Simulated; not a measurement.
# S8Y4K2Cd2, PBE: a self-consistent calculation at fixed positions

Program: an electronic-structure code (development build), plane waves with its own PAW datasets. The cell is a known structure type with other elements put in, at an estimated volume. It was generated, and needn't be a real material.

## Input

Lengths are in Å, energies in eV and positions fractional. Keys for the starting density, mixing and convergence are left out.

```yaml
crystal:
  lattice:
    - [3.973462, 0.0, 0.0]
    - [1.986731, -6.716384, 0.0]
    - [0.0, 0.0, -13.757893]
  atoms:
    - { symbol: S, position: [0.26425, 0.4715, 0.38935] }
    - { symbol: S, position: [0.73575, 0.5285, 0.88935] }
    - { symbol: S, position: [0.73575, 0.5285, 0.61065] }
    - { symbol: S, position: [0.26425, 0.4715, 0.11065] }
    - { symbol: "Y", position: [0.36578, 0.26844, 0.93685] }
    - { symbol: "Y", position: [0.63422, 0.73156, 0.43685] }
    - { symbol: "Y", position: [0.63422, 0.73156, 0.06315] }
    - { symbol: "Y", position: [0.36578, 0.26844, 0.56315] }
    - { symbol: S, position: [0.0, 0.0, 0.0] }
    - { symbol: S, position: [0.0, 0.0, 0.5] }
    - { symbol: K, position: [0.11015, 0.7797, 0.75] }
    - { symbol: K, position: [0.88985, 0.2203, 0.25] }
    - { symbol: S, position: [0.43252, 0.13496, 0.75] }
    - { symbol: S, position: [0.56748, 0.86504, 0.25] }
    - { symbol: Cd, position: [0.83744, 0.32512, 0.75] }
    - { symbol: Cd, position: [0.16256, 0.67488, 0.25] }
kpoints:
  mp_grid: { grid: [5, 3, 2], shift: [0.5, 0.5, 0.5] }
magnetization:
  spin_polarized: false
scf:
  occupations: { method: fermi_dirac, width: 0.1422 }
  lower_state_search: "off"
hamiltonian:
  pseudopotentials: { kind: paw }
  xc: pbe
basis:
  ecutwfc: 420
```

## Result

- Free energy: -42218.3869 eV per cell, -2638.6492 eV per atom (its zero depends on the PAW datasets)
- Energy extrapolated to zero smearing: -42218.2245 eV per cell
- Valence electrons: 150
- k-points at the start of the run: 8
- Spin: not polarised

Electrons near each atom are the smooth valence density's integral over a sphere (radii in Å: S 1.32, Y 1.40, K 1.40, Cd 1.40). The spheres may overlap, only waves up to 11 Å⁻¹ are summed, and the values aren't ionic charges.

| Atom | Electrons |
|---|---|
| S 1 | 5.52 |
| S 2 | 5.52 |
| S 3 | 5.52 |
| S 4 | 5.52 |
| Y 5 | 8.91 |
| Y 6 | 8.91 |
| Y 7 | 8.91 |
| Y 8 | 8.91 |
| S 9 | 5.35 |
| S 10 | 5.35 |
| K 11 | 7.85 |
| K 12 | 7.85 |
| S 13 | 5.58 |
| S 14 | 5.58 |
| Cd 15 | 19.22 |
| Cd 16 | 19.22 |

Long-wave Fourier components of the smooth valence density, as its integral over the cell times exp(-iG·r), in electrons:

| h k l | d, Å | Re | Im |
|---|---|---|---|
| 0 0 2 | 6.879 | -22.3 | 0.00 |
| 0 1 0 | 6.716 | -21.0 | 0.00 |
| 0 1 1 | 6.036 | 35.5 | 0.00 |
| 0 1 -1 | 6.036 | -35.5 | 0.00 |
| 0 1 2 | 4.806 | 10.2 | 0.00 |
| 0 1 -2 | 4.806 | 10.2 | 0.00 |
| 1 0 0 | 3.810 | 7.20 | 0.00 |
| 1 1 0 | 3.810 | 7.20 | 0.00 |
| 0 1 3 | 3.787 | 1.15 | 0.00 |
| 0 1 -3 | 3.787 | -1.15 | 0.00 |
| 1 0 1 | 3.672 | -16.9 | 0.00 |
| 1 0 -1 | 3.672 | 16.9 | 0.00 |
| 1 1 1 | 3.672 | 16.9 | 0.00 |
| 1 1 -1 | 3.672 | -16.9 | 0.00 |

This state isn't known to be the ground state.
